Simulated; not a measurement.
# BiF4, r2SCAN: a self-consistent calculation at fixed positions

Program: an electronic-structure code (development build), plane waves with its own PAW datasets. The system is an isolated atom, molecule or cluster in a periodic box.

## Input

Lengths are in Å, energies in eV and positions fractional. Keys for the starting density, mixing and convergence are left out.

```yaml
crystal:
  lattice:
    - [11.250744, 0.0, 0.0]
    - [0.0, 11.17762, 0.0]
    - [0.0, 0.0, 9.823998]
  atoms:
    - { symbol: Bi, position: [0.460516625, 0.564755727, 0.592237055] }
    - { symbol: F, position: [0.56058164, 0.511779665, 0.392760148] }
    - { symbol: F, position: [0.471145893, 0.345196445, 0.590467775] }
    - { symbol: F, position: [0.657047144, 0.654803555, 0.607239852] }
    - { symbol: F, position: [0.342952856, 0.646141805, 0.409061397] }
kpoints:
  mp_grid: { grid: [1, 1, 1], shift: [0.0, 0.0, 0.0] }
magnetization:
  spin_polarized: true
scf:
  occupations: { method: fermi_dirac }
hamiltonian:
  pseudopotentials: { kind: paw }
  xc: r2scan
basis:
  ecutwfc: 500
```

## Result

- Free energy: -15643.9041 eV per cell, -3128.7808 eV per atom (its zero depends on the PAW datasets)
- Energy extrapolated to zero smearing: -15643.8152 eV per cell
- Valence electrons: 43
- k-points at the start of the run: 1
- Spin: collinear
- Total spin moment of the cell: about -1.0 μB

Electrons near each atom are the smooth valence density's integral over a sphere (radii in Å: Bi 1.40, F 0.96). The spheres may overlap, only waves up to 11 Å⁻¹ are summed, and the values aren't ionic charges. The spin moments are the program's own, from other spheres that don't overlap.

| Atom | Electrons | Spin moment, μB |
|---|---|---|
| Bi 1 | 12.27 | 0.01 |
| F 2 | 6.51 | -0.30 |
| F 3 | 6.52 | -0.28 |
| F 4 | 6.52 | -0.26 |
| F 5 | 6.54 | -0.21 |

Long-wave Fourier components of the smooth valence density, as its integral over the cell times exp(-iG·r), in electrons:

| h k l | d, Å | Re | Im |
|---|---|---|---|
| 1 0 0 | 11.251 | -34.3 | -1.87 |
| 0 1 0 | 11.178 | -31.5 | 11.4 |
| 0 0 1 | 9.824 | -33.9 | 7.07 |
| 1 1 0 | 7.929 | 25.8 | -4.64 |
| 1 -1 0 | 7.929 | 26.2 | 7.08 |
| 1 0 1 | 7.400 | 24.2 | -4.60 |
| 1 0 -1 | 7.400 | 29.9 | 8.51 |
| 0 1 1 | 7.379 | 25.0 | -13.0 |
| 0 1 -1 | 7.379 | 24.6 | -4.63 |
| 1 1 1 | 6.170 | -20.5 | 1.98 |
| 1 1 -1 | 6.170 | -20.6 | 4.37 |
| 1 -1 1 | 6.170 | -19.4 | 3.45 |
| 1 -1 -1 | 6.170 | -21.3 | -14.9 |
| 2 0 0 | 5.625 | 15.9 | 3.27 |

This state isn't known to be the ground state.
